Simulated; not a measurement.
# Fe6Ge6Mg, PBE: a self-consistent calculation at fixed positions

Program: an electronic-structure code (development build), plane waves with its own PAW datasets. The cell is a slab in vacuum. It was generated, and needn't be a real material.

## Input

Lengths are in Å, energies in eV and positions fractional. Keys for the starting density, mixing and convergence are left out.

```yaml
crystal:
  lattice:
    - [7.938426, 0.0, 0.0]
    - [0.212743, -5.236053, 0.0]
    - [0.0, 0.0, 20.02679408]
  atoms:
    - { symbol: Fe, position: [0.247183, 0.832881, 0.53395825], spin: 4.0 }
    - { symbol: Fe, position: [0.253968, 0.346764, 0.53423501], spin: -4.0 }
    - { symbol: Fe, position: [0.243149, 0.586657, 0.43045753], spin: 4.0 }
    - { symbol: Fe, position: [0.752345, 0.581169, 0.42617438], spin: -4.0 }
    - { symbol: Fe, position: [0.742682, 0.332635, 0.53308087], spin: 4.0 }
    - { symbol: Fe, position: [0.741922, 0.83336, 0.53342976], spin: -4.0 }
    - { symbol: Ge, position: [0.00459, 0.591776, 0.49874428] }
    - { symbol: Ge, position: [0.998697, 0.079009, 0.57556861] }
    - { symbol: Mg, position: [0.998083, 0.102352, 0.42560614] }
    - { symbol: Ge, position: [0.326457, 0.081205, 0.42443139] }
    - { symbol: Ge, position: [0.651105, 0.09599, 0.42726965] }
    - { symbol: Ge, position: [0.503559, 0.573187, 0.50036067] }
    - { symbol: Ge, position: [0.49524, 0.077863, 0.56673586] }
kpoints:
  mp_grid: { grid: [3, 4, 1], shift: [0.0, 0.0, 0.0] }
magnetization:
  spin_polarized: true
scf:
  occupations: { method: fermi_dirac }
hamiltonian:
  pseudopotentials: { kind: paw }
  xc: pbe
efield:
  axis: 3
  dipole_correction: true
basis:
  ecutwfc: 420
```

## Result

- Free energy: -54571.2224 eV per cell, -4197.7863 eV per atom (its zero depends on the PAW datasets)
- Energy extrapolated to zero smearing: -54571.0441 eV per cell
- Valence electrons: 190
- k-points at the start of the run: 7
- Spin: collinear
- Total spin moment of the cell: about -0.2 μB

Electrons near each atom are the smooth valence density's integral over a sphere (radii in Å: Fe 1.40, Ge 1.40, Mg 1.40). The spheres may overlap, only waves up to 11 Å⁻¹ are summed, and the values aren't ionic charges. The spin moments are the program's own, from other spheres that don't overlap.

| Atom | Electrons | Spin moment, μB |
|---|---|---|
| Fe 1 | 15.83 | 2.07 |
| Fe 2 | 15.80 | 2.11 |
| Fe 3 | 15.57 | 2.49 |
| Fe 4 | 15.43 | -2.64 |
| Fe 5 | 15.81 | -2.09 |
| Fe 6 | 15.77 | -2.11 |
| Ge 7 | 13.25 | 0.00 |
| Ge 8 | 12.87 | -0.01 |
| Mg 9 | 8.87 | 0.00 |
| Ge 10 | 12.91 | -0.07 |
| Ge 11 | 12.91 | 0.07 |
| Ge 12 | 13.24 | 0.00 |
| Ge 13 | 13.01 | 0.00 |

Long-wave Fourier components of the smooth valence density, as the integral over the cell of the density times exp(-iG·r), in electrons:

| h k l | d, Å | Re | Im |
|---|---|---|---|
| 0 0 1 | 20.027 | -177 | -5.46 |
| 0 0 2 | 10.013 | 141 | 7.27 |
| 1 0 0 | 7.932 | -5.11 | -1.26 |
| 1 0 1 | 7.375 | 5.03 | 2.99 |
| 1 0 -1 | 7.375 | 4.89 | -0.62 |
| 0 0 3 | 6.676 | -91.5 | -3.28 |
| 1 0 2 | 6.218 | -4.55 | -3.75 |
| 1 0 -2 | 6.218 | -4.40 | 1.81 |
| 0 1 0 | 5.236 | 2.38 | -2.59 |
| 1 0 3 | 5.107 | 3.63 | 3.05 |
| 1 0 -3 | 5.107 | 3.66 | -1.79 |
| 0 1 1 | 5.066 | 3.12 | 8.18 |
| 0 1 -1 | 5.066 | -2.68 | -6.27 |
| 0 0 4 | 5.007 | 40.5 | -6.53 |

This state isn't known to be the ground state.
